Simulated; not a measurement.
# K2PtS2Mn2P2Li2, PBE: a self-consistent calculation at fixed positions

Program: an electronic-structure code (development build), plane waves with its own PAW datasets. The cell is a stack of two films. It was generated, and needn't be a real material.

## Input

Lengths are in Å, energies in eV and positions fractional. Keys for the starting density, mixing and convergence are left out.

```yaml
crystal:
  lattice:
    - [3.918265, -0.086445, -0.085019]
    - [0.778289, 5.724658, -0.095738]
    - [-0.238459, -0.13913, 11.029487]
  atoms:
    - { symbol: K, position: [0.154444, 0.180501, 0.073307] }
    - { symbol: K, position: [0.818333, 0.943471, 0.402957] }
    - { symbol: Pt, position: [0.50305, 0.565633, 0.243329] }
    - { symbol: S, position: [0.039802, 0.41428, 0.325719] }
    - { symbol: S, position: [0.923682, 0.682113, 0.140818] }
    - { symbol: Mn, position: [0.349802, 0.705805, 0.862131] }
    - { symbol: Mn, position: [0.824574, 0.70762, 0.650612] }
    - { symbol: P, position: [0.821828, 0.47667, 0.847727] }
    - { symbol: P, position: [0.302586, 0.941394, 0.639825] }
    - { symbol: Li, position: [0.328108, 0.228252, 0.859588] }
    - { symbol: Li, position: [0.715374, 0.240219, 0.639254] }
kpoints:
  mp_grid: { grid: [5, 3, 2], shift: [0.0, 0.0, 0.0] }
magnetization:
  spin_polarized: false
scf:
  occupations: { method: fermi_dirac }
  lower_state_search: "off"
hamiltonian:
  pseudopotentials: { kind: paw }
  xc: pbe
basis:
  ecutwfc: 420
```

## Result

- Free energy: -27120.8100 eV per cell, -2465.5282 eV per atom (its zero depends on the PAW datasets)
- Energy extrapolated to zero smearing: -27120.5923 eV per cell
- Valence electrons: 94
- k-points at the start of the run: 16
- Spin: not polarised

Electrons near each atom are the smooth valence density's integral over a sphere (radii in Å: K 1.40, Pt 1.40, S 1.32, Mn 1.40, P 1.39, Li 1.40). The spheres may overlap, only waves up to 11 Å⁻¹ are summed, and the values aren't ionic charges.

| Atom | Electrons |
|---|---|
| K 1 | 7.89 |
| K 2 | 7.89 |
| Pt 3 | 17.24 |
| S 4 | 5.46 |
| S 5 | 5.46 |
| Mn 6 | 14.29 |
| Mn 7 | 14.27 |
| P 8 | 4.65 |
| P 9 | 4.47 |
| Li 10 | 2.83 |
| Li 11 | 2.63 |

Long-wave Fourier components of the smooth valence density, as its integral over the cell times exp(-iG·r), in electrons:

| h k l | d, Å | Re | Im |
|---|---|---|---|
| 0 0 1 | 11.019 | 2.95 | -0.68 |
| 0 1 0 | 5.739 | -17.3 | 25.8 |
| 0 0 2 | 5.509 | -21.4 | -0.65 |
| 0 1 -1 | 5.148 | 3.77 | -12.2 |
| 0 1 1 | 5.034 | -18.0 | 3.91 |
| 0 1 -2 | 4.030 | 19.9 | -10.0 |
| 0 1 2 | 3.921 | 19.4 | -14.3 |
| 1 0 0 | 3.892 | -2.93 | 2.64 |
| 1 0 -1 | 3.716 | -5.96 | -21.5 |
| 0 0 3 | 3.673 | 2.18 | 13.1 |
| 1 0 1 | 3.625 | -5.49 | -16.1 |
| 1 1 0 | 3.403 | 1.95 | -8.05 |
| 1 1 -1 | 3.299 | 7.38 | -4.10 |
| 1 0 -2 | 3.240 | 0.24 | 6.43 |

This state isn't known to be the ground state.
